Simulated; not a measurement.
# Gd2Ge2Rh2, PBE0: a self-consistent calculation at fixed positions

Program: an electronic-structure code (development build), plane waves with its own PAW datasets. The cell is a known structure type with other elements put in, at an estimated volume. It was generated, and needn't be a real material.

## Input

Lengths are in Å, energies in eV and positions fractional. Keys for the starting density, mixing and convergence are left out.

```yaml
crystal:
  lattice:
    - [-2.23626277, 3.71355111, 3.88326293]
    - [4.47252554, 0.0, 0.0]
    - [2.23626277, 3.71355111, -3.88326293]
  atoms:
    - { symbol: Gd, position: [0.2031, 0.7031, 0.7969], spin: 7.0 }
    - { symbol: Gd, position: [0.6375, 0.6375, 0.3625], spin: 7.0 }
    - { symbol: Ge, position: [0.6082, 0.3287, 0.9508], spin: 0.0 }
    - { symbol: Ge, position: [0.0492, 0.3287, 0.3918], spin: 0.0 }
    - { symbol: Rh, position: [0.208, 0.9995, 0.209], spin: 1.0 }
    - { symbol: Rh, position: [0.791, 0.9995, 0.792], spin: 1.0 }
kpoints:
  mp_grid: { grid: [2, 3, 2], shift: [0, 0, 0] }
magnetization:
  spin_polarized: true
scf:
  occupations: { method: cold, width: 0.0159 }
  lower_state_search: full
hamiltonian:
  pseudopotentials: { kind: paw }
  xc: pbe0
basis:
  ecutwfc: 420
```

## Result

The hybrid ran on the mesh above. Its free energy and density were then corrected to a 4×5×4 mesh, by adding the change that a PBE run showed between the two meshes.

- Free energy: -40071.9873 eV per cell, -6678.6646 eV per atom (its zero depends on the PAW datasets)
- Valence electrons: 98
- k-points at the start of the run: 6
- Spin: collinear
- Total spin moment of the cell: about 0.4 μB

Electrons near each atom are the smooth valence density's integral over a sphere (radii in Å: Gd 1.40, Ge 1.40, Rh 1.40). The spheres may overlap, only waves up to 11 Å⁻¹ are summed, and the values aren't ionic charges. The spin moments are the program's own, from other spheres that don't overlap.

| Atom | Electrons | Spin moment, μB |
|---|---|---|
| Gd 1 | 15.59 | -7.07 |
| Gd 2 | 15.61 | 7.16 |
| Ge 3 | 12.94 | 0.03 |
| Ge 4 | 12.94 | 0.03 |
| Rh 5 | 16.27 | 0.05 |
| Rh 6 | 16.27 | 0.05 |

Long-wave Fourier components of the smooth valence density, as its integral over the cell times exp(-iG·r), in electrons:

| h k l | d, Å | Re | Im |
|---|---|---|---|
| 0 0 1 | 5.368 | 4.44 | -1.15 |
| 1 0 0 | 5.368 | 4.44 | 1.15 |
| 1 0 -1 | 3.883 | 1.38 | -0.78 |
| 0 1 0 | 3.876 | 3.60 | 2.19 |
| 1 -1 -1 | 3.876 | 3.60 | 2.19 |
| 0 1 1 | 3.832 | 2.52 | 0.00 |
| 1 -1 0 | 3.832 | 2.52 | 0.00 |
| 1 0 1 | 3.714 | -17.7 | 0.00 |
| 0 1 -1 | 2.727 | 13.2 | -6.86 |
| 1 1 0 | 2.727 | 13.2 | -6.86 |
| 1 -1 -2 | 2.727 | 13.3 | -6.86 |
| 2 -1 -1 | 2.727 | 13.3 | -6.86 |
| 0 0 2 | 2.684 | -16.8 | 28.6 |
| 2 0 0 | 2.684 | -16.8 | -28.6 |

This state isn't known to be the ground state.
